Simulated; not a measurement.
# O3TiLa, PBE: a self-consistent calculation at fixed positions

Program: an electronic-structure code (development build), plane waves with its own PAW datasets. The cell is strained, with displaced atoms. It was generated, and needn't be a real material.

## Input

Lengths are in Å, energies in eV and positions fractional. Keys for the starting density, mixing and convergence are left out.

```yaml
crystal:
  lattice:
    - [3.963209, -0.003567, 0.050764]
    - [-0.003567, 3.952098, 0.008129]
    - [0.050764, 0.008129, 3.934067]
  atoms:
    - { symbol: O, position: [0.499967, 0.491747, 0.991283] }
    - { symbol: O, position: [0.994012, 0.512917, 0.512706] }
    - { symbol: O, position: [0.51078, 0.007761, 0.510192] }
    - { symbol: Ti, position: [0.502468, 0.480218, 0.529766] }
    - { symbol: La, position: [0.983148, 0.012461, 0.001313] }
kpoints:
  mp_grid: { grid: [5, 5, 5], shift: [0.5, 0.5, 0.0] }
magnetization:
  spin_polarized: false
scf:
  occupations: { method: gaussian, width: 0.159 }
  lower_state_search: "off"
hamiltonian:
  pseudopotentials: { kind: paw }
  xc: pbe
basis:
  ecutwfc: 420
```

## Result

- Free energy: -10460.2076 eV per cell, -2092.0415 eV per atom (its zero depends on the PAW datasets)
- Energy extrapolated to zero smearing: -10460.1925 eV per cell
- Valence electrons: 41
- k-points at the start of the run: 63
- Spin: not polarised

Electrons near each atom are the smooth valence density's integral over a sphere (radii in Å: O 0.95, Ti 1.40, La 1.40). The spheres may overlap, only waves up to 11 Å⁻¹ are summed, and the values aren't ionic charges.

| Atom | Electrons |
|---|---|
| O 1 | 5.76 |
| O 2 | 5.72 |
| O 3 | 5.74 |
| Ti 4 | 12.28 |
| La 5 | 8.15 |

Long-wave Fourier components of the smooth valence density, as the integral over the cell of the density times exp(-iG·r), in electrons:

| h k l | d, Å | Re | Im |
|---|---|---|---|
| 1 0 0 | 3.962 | -8.02 | 1.31 |
| 0 1 0 | 3.952 | -7.95 | -1.66 |
| 0 0 1 | 3.933 | -7.84 | 2.60 |
| 1 0 1 | 2.828 | 6.04 | -1.68 |
| 1 -1 0 | 2.801 | 6.03 | -0.97 |
| 1 1 0 | 2.796 | 6.10 | 1.77 |
| 0 1 1 | 2.794 | 6.08 | -1.41 |
| 0 1 -1 | 2.782 | 5.73 | 1.80 |
| 1 0 -1 | 2.756 | 5.90 | 1.28 |
| 1 1 1 | 2.302 | 7.36 | -0.21 |
| 1 -1 1 | 2.298 | 7.69 | 2.11 |
| 1 -1 -1 | 2.265 | 7.13 | 0.64 |
| 1 1 -1 | 2.256 | 7.45 | -1.64 |
| 2 0 0 | 1.981 | 15.0 | -0.04 |

This state isn't known to be the ground state.
